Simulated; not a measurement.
# Ge6Lu6Ir3Ru, PBE: a self-consistent calculation at fixed positions

Program: an electronic-structure code (development build), plane waves with its own PAW datasets. The cell is a crystal's, with a point defect. It was generated, and needn't be a real material.

## Input

Lengths are in Å, energies in eV and positions fractional. Keys for the starting density, mixing and convergence are left out.

```yaml
crystal:
  lattice:
    - [4.307702, 0.018503, -0.016323]
    - [2.131744, -5.079663, -0.018075]
    - [0.053538, -0.027217, -14.103668]
  atoms:
    - { symbol: Ge, position: [0.861441, 0.303481, 0.750393] }
    - { symbol: Ge, position: [0.116447, 0.704191, 0.252133] }
    - { symbol: Lu, position: [0.366579, 0.18081, 0.896571] }
    - { symbol: Lu, position: [0.618984, 0.827522, 0.389882] }
    - { symbol: Lu, position: [0.549458, 0.836235, 0.11005] }
    - { symbol: Lu, position: [0.474403, 0.165505, 0.597807] }
    - { symbol: Ir, position: [0.650656, 0.605382, 0.898923] }
    - { symbol: Ru, position: [0.310341, 0.346994, 0.399037] }
    - { symbol: Ir, position: [0.272568, 0.445305, 0.099286] }
    - { symbol: Ir, position: [0.696672, 0.627578, 0.604161] }
    - { symbol: Ge, position: [0.172459, 0.747128, 0.96822] }
    - { symbol: Ge, position: [0.894998, 0.224702, 0.46265] }
    - { symbol: Ge, position: [0.855348, 0.217459, 0.030368] }
    - { symbol: Ge, position: [0.109417, 0.776595, 0.53405] }
    - { symbol: Lu, position: [0.103267, 0.695037, 0.745181] }
    - { symbol: Lu, position: [0.862481, 0.30758, 0.235198] }
kpoints:
  mp_grid: { grid: [5, 4, 2], shift: [0.0, 0.5, 0.5] }
magnetization:
  spin_polarized: false
scf:
  occupations: { method: fermi_dirac }
  lower_state_search: "off"
hamiltonian:
  pseudopotentials: { kind: paw }
  xc: pbe
basis:
  ecutwfc: 420
```

## Result

- Free energy: -155859.4301 eV per cell, -9741.2144 eV per atom (its zero depends on the PAW datasets)
- Energy extrapolated to zero smearing: -155859.3058 eV per cell
- Valence electrons: 301
- k-points at the start of the run: 20
- Spin: not polarised

Electrons near each atom are the smooth valence density's integral over a sphere (radii in Å: Ge 1.40, Lu 1.40, Ir 1.40, Ru 1.40). The spheres may overlap, only waves up to 11 Å⁻¹ are summed, and the values aren't ionic charges.

| Atom | Electrons |
|---|---|
| Ge 1 | 13.17 |
| Ge 2 | 13.19 |
| Lu 3 | 22.95 |
| Lu 4 | 23.00 |
| Lu 5 | 22.98 |
| Lu 6 | 23.00 |
| Ir 7 | 16.28 |
| Ru 8 | 15.31 |
| Ir 9 | 16.21 |
| Ir 10 | 16.14 |
| Ge 11 | 13.77 |
| Ge 12 | 13.41 |
| Ge 13 | 13.23 |
| Ge 14 | 13.33 |
| Lu 15 | 22.96 |
| Lu 16 | 22.95 |

Long-wave Fourier components of the smooth valence density, as its integral over the cell times exp(-iG·r), in electrons:

| h k l | d, Å | Re | Im |
|---|---|---|---|
| 0 0 1 | 14.103 | 2.09 | -1.38 |
| 0 0 2 | 7.052 | 15.9 | -4.89 |
| 0 1 0 | 5.089 | -16.8 | 2.97 |
| 0 1 1 | 4.793 | -9.79 | -2.07 |
| 0 1 -1 | 4.781 | -7.35 | 3.35 |
| 0 0 3 | 4.701 | -3.42 | 2.06 |
| 0 1 2 | 4.134 | 30.3 | -2.00 |
| 0 1 -2 | 4.119 | 18.0 | -6.18 |
| 1 0 0 | 3.979 | -10.2 | 2.96 |
| 1 1 0 | 3.955 | -18.1 | 2.26 |
| 1 0 1 | 3.835 | 10.9 | -15.5 |
| 1 0 -1 | 3.824 | -16.5 | -15.8 |
| 1 1 1 | 3.816 | -9.74 | -12.0 |
| 1 1 -1 | 3.799 | 28.3 | -15.2 |

This state isn't known to be the ground state.
